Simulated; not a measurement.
# Cr2O4, HSE06: a self-consistent calculation at fixed positions

Program: an electronic-structure code (development build), plane waves with its own PAW datasets. The cell is a known structure type with other elements put in, at an estimated volume. It was generated, and needn't be a real material.

## Input

Lengths are in Å, energies in eV and positions fractional. Keys for the starting density, mixing and convergence are left out.

```yaml
crystal:
  lattice:
    - [4.186588, 0.0, 0.0]
    - [0.0, 4.186588, 0.0]
    - [0.0, 0.0, 2.815653]
  atoms:
    - { symbol: Cr, position: [0.0, 0.0, 0.0], spin: 3.0 }
    - { symbol: Cr, position: [0.5, 0.5, 0.5], spin: 3.0 }
    - { symbol: O, position: [0.3065, 0.3065, 0.0], spin: 0.0 }
    - { symbol: O, position: [0.1935, 0.8065, 0.5], spin: 0.0 }
    - { symbol: O, position: [0.6935, 0.6935, 0.0], spin: 0.0 }
    - { symbol: O, position: [0.8065, 0.1935, 0.5], spin: 0.0 }
kpoints:
  mp_grid: { grid: [4, 4, 6], shift: [0, 0, 0] }
magnetization:
  spin_polarized: true
scf:
  occupations: { method: fermi_dirac }
hamiltonian:
  pseudopotentials: { kind: paw }
  xc: hse06
basis:
  ecutwfc: 420
```

## Result

- Free energy: -9022.4912 eV per cell, -1503.7485 eV per atom (its zero depends on the PAW datasets)
- Energy extrapolated to zero smearing: -9022.4867 eV per cell
- Valence electrons: 52
- k-points at the start of the run: 24
- Spin: collinear
- Total spin moment of the cell: about 4.0 μB

Electrons near each atom are the smooth valence density's integral over a sphere (radii in Å: Cr 1.40, O 0.95). The spheres may overlap, only waves up to 11 Å⁻¹ are summed, and the values aren't ionic charges. The spin moments are the program's own, from other spheres that don't overlap.

| Atom | Electrons | Spin moment, μB |
|---|---|---|
| Cr 1 | 15.84 | 1.72 |
| Cr 2 | 15.84 | 1.72 |
| O 3 | 5.93 | -0.07 |
| O 4 | 5.93 | -0.07 |
| O 5 | 5.93 | -0.07 |
| O 6 | 5.93 | -0.07 |

Long-wave Fourier components of the smooth valence density, as its integral over the cell times exp(-iG·r), in electrons:

| h k l | d, Å | Re | Im |
|---|---|---|---|
| 1 1 0 | 2.960 | 20.3 | 0.00 |
| 1 -1 0 | 2.960 | 20.3 | 0.00 |
| 0 1 1 | 2.336 | 10.1 | 0.00 |
| 0 1 -1 | 2.336 | 10.1 | 0.00 |
| 1 0 1 | 2.336 | 10.1 | 0.00 |
| 1 0 -1 | 2.336 | 10.1 | 0.00 |
| 0 2 0 | 2.093 | 3.95 | 0.00 |
| 2 0 0 | 2.093 | 3.95 | 0.00 |
| 1 1 1 | 2.040 | -11.1 | 0.00 |
| 1 1 -1 | 2.040 | -11.1 | 0.00 |
| 1 -1 1 | 2.040 | 11.1 | 0.00 |
| 1 -1 -1 | 2.040 | 11.1 | 0.00 |
| 1 2 0 | 1.872 | 6.84 | 0.00 |
| 1 -2 0 | 1.872 | -6.84 | 0.00 |

This state isn't known to be the ground state. A hybrid can settle in a wrong state on a partly filled d or f shell, so these values are doubtful.
